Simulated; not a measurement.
# K4Tl4Zn2, PBE: a self-consistent calculation at fixed positions

Program: an electronic-structure code (development build), plane waves with its own PAW datasets. The cell is a known structure type with other elements put in, at an estimated volume. It was generated, and needn't be a real material.

## Input

Lengths are in Å, energies in eV and positions fractional. Keys for the starting density, mixing and convergence are left out.

```yaml
crystal:
  lattice:
    - [0.0, 0.0, 6.950814]
    - [7.022881, -3.569045, 3.475407]
    - [7.022881, 3.569045, -3.475407]
  atoms:
    - { symbol: K, position: [0.29327, 0.07086, 0.6574] }
    - { symbol: K, position: [0.70673, 0.92914, 0.3426] }
    - { symbol: K, position: [0.20673, 0.6574, 0.07086] }
    - { symbol: K, position: [0.79327, 0.3426, 0.92914] }
    - { symbol: Tl, position: [0.28871, 0.82502, 0.40244] }
    - { symbol: Tl, position: [0.71129, 0.17498, 0.59756] }
    - { symbol: Tl, position: [0.21129, 0.40244, 0.82502] }
    - { symbol: Tl, position: [0.78871, 0.59756, 0.17498] }
    - { symbol: Zn, position: [0.25, 0.5, 0.5] }
    - { symbol: Zn, position: [0.75, 0.5, 0.5] }
kpoints:
  mp_grid: { grid: [4, 3, 3], shift: [0.5, 0.5, 0.5] }
magnetization:
  spin_polarized: false
scf:
  occupations: { method: fermi_dirac }
  lower_state_search: "off"
hamiltonian:
  pseudopotentials: { kind: paw }
  xc: pbe
basis:
  ecutwfc: 420
```

## Result

- Free energy: -58565.1706 eV per cell, -5856.5171 eV per atom (its zero depends on the PAW datasets)
- Energy extrapolated to zero smearing: -58565.0515 eV per cell
- Valence electrons: 112
- k-points at the start of the run: 12
- Spin: not polarised

Electrons near each atom are the smooth valence density's integral over a sphere (radii in Å: K 1.40, Tl 1.40, Zn 1.40). The spheres may overlap, only waves up to 11 Å⁻¹ are summed, and the values aren't ionic charges.

| Atom | Electrons |
|---|---|
| K 1 | 7.85 |
| K 2 | 7.85 |
| K 3 | 7.85 |
| K 4 | 7.85 |
| Tl 5 | 11.29 |
| Tl 6 | 11.29 |
| Tl 7 | 11.29 |
| Tl 8 | 11.29 |
| Zn 9 | 11.18 |
| Zn 10 | 11.18 |

Long-wave Fourier components of the smooth valence density, as its integral over the cell times exp(-iG·r), in electrons:

| h k l | d, Å | Re | Im |
|---|---|---|---|
| 0 1 1 | 7.023 | 24.5 | 0.00 |
| 0 0 1 | 6.364 | -24.7 | 0.00 |
| 0 1 0 | 6.364 | -24.7 | 0.00 |
| 1 0 -2 | 4.062 | -10.6 | 0.00 |
| 1 2 0 | 4.062 | 10.6 | 0.00 |
| 1 -1 -1 | 4.062 | 10.6 | 0.00 |
| 1 1 1 | 4.062 | -10.6 | 0.00 |
| 0 2 1 | 3.915 | -20.0 | 0.00 |
| 0 1 2 | 3.915 | -20.0 | 0.00 |
| 0 1 -1 | 3.569 | -30.2 | 0.00 |
| 0 2 2 | 3.511 | -34.5 | 0.00 |
| 2 1 -1 | 3.475 | 36.1 | 0.00 |
| 0 0 2 | 3.182 | 16.2 | 0.00 |
| 0 2 0 | 3.182 | 16.2 | 0.00 |

This state isn't known to be the ground state.
